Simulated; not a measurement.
# Th2Pd4Ge4, a composed functional: a self-consistent calculation at fixed positions

Program: an electronic-structure code (development build), plane waves with its own PAW datasets. The cell is strained, with displaced atoms. It was generated, and needn't be a real material.

## Input

Lengths are in Å, energies in eV and positions fractional. Keys for the starting density, mixing and convergence are left out.

```yaml
crystal:
  lattice:
    - [-2.420229, 6.484588, 5.257221]
    - [4.464284, -0.071253, -0.069039]
    - [2.277723, 2.088958, -5.225252]
  atoms:
    - { symbol: Th, position: [0.000129, 0.004394, 0.999949] }
    - { symbol: Th, position: [0.49997, 0.995241, 0.507306] }
    - { symbol: Pd, position: [0.378225, 0.254378, 0.877306] }
    - { symbol: Pd, position: [0.874571, 0.251269, 0.377936] }
    - { symbol: Pd, position: [0.132913, 0.742801, 0.638187] }
    - { symbol: Pd, position: [0.622869, 0.755892, 0.123333] }
    - { symbol: Ge, position: [0.192151, 0.375341, 0.434724] }
    - { symbol: Ge, position: [0.692571, 0.388047, 0.943226] }
    - { symbol: Ge, position: [0.313426, 0.612423, 0.07086] }
    - { symbol: Ge, position: [0.809307, 0.617117, 0.570084] }
kpoints:
  mp_grid: { grid: [3, 5, 4], shift: [0.0, 0.5, 0.5] }
magnetization:
  spin_polarized: false
scf:
  occupations: { method: fermi_dirac }
  lower_state_search: "off"
hamiltonian:
  pseudopotentials: { kind: paw }
  xc: { exchange: r2scan, correlation: pbesol }
basis:
  ecutwfc: 500
```

## Result

- Free energy: -71737.5112 eV per cell, -7173.7511 eV per atom (its zero depends on the PAW datasets)
- Energy extrapolated to zero smearing: -71737.4320 eV per cell
- Valence electrons: 152
- k-points at the start of the run: 30
- Spin: not polarised

Electrons near each atom are the smooth valence density's integral over a sphere (radii in Å: Th 1.40, Pd 1.40, Ge 1.40). The spheres may overlap, only waves up to 11 Å⁻¹ are summed, and the values aren't ionic charges.

| Atom | Electrons |
|---|---|
| Th 1 | 8.37 |
| Th 2 | 8.37 |
| Pd 3 | 17.45 |
| Pd 4 | 17.44 |
| Pd 5 | 17.43 |
| Pd 6 | 17.46 |
| Ge 7 | 13.18 |
| Ge 8 | 13.22 |
| Ge 9 | 13.23 |
| Ge 10 | 13.16 |

Long-wave Fourier components of the smooth valence density, as its integral over the cell times exp(-iG·r), in electrons:

| h k l | d, Å | Re | Im |
|---|---|---|---|
| 1 0 0 | 7.942 | -1.32 | -0.33 |
| 0 0 1 | 5.371 | 1.24 | 0.76 |
| 1 0 -1 | 5.197 | -44.3 | -0.41 |
| 1 -1 -1 | 4.146 | -18.7 | 0.08 |
| 0 1 0 | 4.054 | -21.9 | -0.36 |
| 2 0 0 | 3.971 | -21.3 | 0.82 |
| 1 0 1 | 3.952 | -18.9 | 0.91 |
| 1 -1 0 | 3.916 | -0.06 | 1.65 |
| 0 1 1 | 3.855 | -1.85 | 0.42 |
| 2 0 -1 | 3.750 | 1.14 | -0.45 |
| 2 -1 -1 | 3.518 | 2.18 | -0.24 |
| 1 1 0 | 3.368 | -0.18 | -0.46 |
| 2 -1 0 | 3.142 | -0.56 | -0.41 |
| 1 1 1 | 3.041 | -0.85 | 0.87 |

This state isn't known to be the ground state.
